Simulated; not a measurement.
# O2SLa2, PBE: a self-consistent calculation at fixed positions

Program: an electronic-structure code (development build), plane waves with its own PAW datasets. The cell is a known structure type with other elements put in, at an estimated volume. It was generated, and needn't be a real material.

## Input

Lengths are in Å, energies in eV and positions fractional. Keys for the starting density, mixing and convergence are left out.

```yaml
crystal:
  lattice:
    - [4.041386, 0.0, 0.0]
    - [-2.020693, 3.499947, 0.0]
    - [0.0, 0.0, 6.954133]
  atoms:
    - { symbol: O, position: [0.3333, 0.6667, 0.64] }
    - { symbol: O, position: [0.6667, 0.3333, 0.36] }
    - { symbol: S, position: [0.0, 0.0, 0.0] }
    - { symbol: La, position: [0.3333, 0.6667, 0.29] }
    - { symbol: La, position: [0.6667, 0.3333, 0.71] }
kpoints:
  mp_grid: { grid: [5, 5, 3], shift: [0.0, 0.0, 0.0] }
magnetization:
  spin_polarized: false
scf:
  occupations: { method: fermi_dirac }
  lower_state_search: "off"
hamiltonian:
  pseudopotentials: { kind: paw }
  xc: pbe
basis:
  ecutwfc: 420
```

## Result

- Free energy: -14547.7832 eV per cell, -2909.5566 eV per atom (its zero depends on the PAW datasets)
- Energy extrapolated to zero smearing: -14547.7832 eV per cell
- Valence electrons: 40
- k-points at the start of the run: 24
- Spin: not polarised

Electrons near each atom are the smooth valence density's integral over a sphere (radii in Å: O 0.95, S 1.32, La 1.40). The spheres may overlap, only waves up to 11 Å⁻¹ are summed, and the values aren't ionic charges.

| Atom | Electrons |
|---|---|
| O 1 | 5.69 |
| O 2 | 5.69 |
| S 3 | 5.36 |
| La 4 | 8.27 |
| La 5 | 8.27 |

Long-wave Fourier components of the smooth valence density, as its integral over the cell times exp(-iG·r), in electrons:

| h k l | d, Å | Re | Im |
|---|---|---|---|
| 0 0 1 | 6.954 | -6.37 | 0.00 |
| 0 1 0 | 3.500 | -6.76 | 0.00 |
| 1 0 0 | 3.500 | -6.76 | 0.00 |
| 1 -1 0 | 3.500 | -6.77 | 0.00 |
| 0 0 2 | 3.477 | -7.32 | 0.00 |
| 0 1 1 | 3.126 | 8.05 | 0.00 |
| 0 1 -1 | 3.126 | 6.04 | 0.00 |
| 1 0 1 | 3.126 | 6.04 | 0.00 |
| 1 0 -1 | 3.126 | 8.05 | 0.00 |
| 1 -1 1 | 3.126 | 8.06 | 0.00 |
| 1 -1 -1 | 3.126 | 6.05 | 0.00 |
| 0 1 2 | 2.467 | 9.11 | 0.00 |
| 0 1 -2 | 2.467 | 0.50 | 0.00 |
| 1 0 2 | 2.467 | 0.50 | 0.00 |

This state isn't known to be the ground state.
